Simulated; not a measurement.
# Rh8B4, a composed functional: a self-consistent calculation at fixed positions

Program: an electronic-structure code (development build), plane waves with its own PAW datasets. The cell is strained, with displaced atoms. It was generated, and needn't be a real material.

## Input

Lengths are in Å, energies in eV and positions fractional. Keys for the starting density, mixing and convergence are left out.

```yaml
crystal:
  lattice:
    - [5.674195, 0.010754, 0.039105]
    - [0.007897, 3.886599, 0.09671]
    - [0.053679, 0.180785, 7.392193]
  atoms:
    - { symbol: Rh, position: [0.172917, 0.329677, 0.588611] }
    - { symbol: Rh, position: [0.311624, 0.821022, 0.071658] }
    - { symbol: Rh, position: [0.583218, 0.243576, 0.932899] }
    - { symbol: Rh, position: [0.820867, 0.804256, 0.404279] }
    - { symbol: Rh, position: [0.068926, 0.183558, 0.208587] }
    - { symbol: Rh, position: [0.452205, 0.691517, 0.700283] }
    - { symbol: Rh, position: [0.555476, 0.200837, 0.325018] }
    - { symbol: Rh, position: [0.032349, 0.695565, 0.801016] }
    - { symbol: B, position: [0.766762, 0.268428, 0.61534] }
    - { symbol: B, position: [0.749877, 0.783604, 0.141513] }
    - { symbol: B, position: [0.177702, 0.233244, 0.905244] }
    - { symbol: B, position: [0.317374, 0.798185, 0.410352] }
kpoints:
  mp_grid: { grid: [3, 5, 3], shift: [0.0, 0.5, 0.0] }
magnetization:
  spin_polarized: false
scf:
  occupations: { method: fermi_dirac }
  lower_state_search: "off"
hamiltonian:
  pseudopotentials: { kind: paw }
  xc: { exchange: { rpbe: 0.21, rpw86: 0.79 }, correlation: lyp }
basis:
  ecutwfc: 420
```

## Result

- Free energy: -52114.6267 eV per cell, -4342.8856 eV per atom (its zero depends on the PAW datasets)
- Energy extrapolated to zero smearing: -52114.4246 eV per cell
- Valence electrons: 148
- k-points at the start of the run: 23
- Spin: not polarised

Electrons near each atom are the smooth valence density's integral over a sphere (radii in Å: Rh 1.40, B 1.15). The spheres may overlap, only waves up to 11 Å⁻¹ are summed, and the values aren't ionic charges.

| Atom | Electrons |
|---|---|
| Rh 1 | 16.57 |
| Rh 2 | 16.63 |
| Rh 3 | 16.25 |
| Rh 4 | 16.66 |
| Rh 5 | 16.46 |
| Rh 6 | 16.44 |
| Rh 7 | 16.51 |
| Rh 8 | 16.48 |
| B 9 | 2.43 |
| B 10 | 2.62 |
| B 11 | 2.89 |
| B 12 | 2.62 |

Long-wave Fourier components of the smooth valence density, as its integral over the cell times exp(-iG·r), in electrons:

| h k l | d, Å | Re | Im |
|---|---|---|---|
| 0 0 1 | 7.385 | -1.11 | -0.52 |
| 1 0 0 | 5.674 | -4.94 | -14.1 |
| 1 0 1 | 4.530 | 3.36 | -10.2 |
| 1 0 -1 | 4.469 | -17.5 | -6.69 |
| 0 1 0 | 3.883 | 5.29 | -0.45 |
| 0 0 2 | 3.692 | -10.9 | 3.83 |
| 0 1 1 | 3.509 | -9.99 | -23.5 |
| 0 1 -1 | 3.369 | 22.3 | 23.7 |
| 1 1 0 | 3.209 | -0.98 | 10.4 |
| 1 -1 0 | 3.199 | -3.49 | -0.87 |
| 1 0 2 | 3.115 | -38.6 | -3.24 |
| 1 0 -2 | 3.075 | 23.1 | 6.51 |
| 1 1 1 | 2.997 | 14.3 | -3.05 |
| 1 -1 -1 | 2.971 | -17.3 | -7.85 |

This state isn't known to be the ground state.
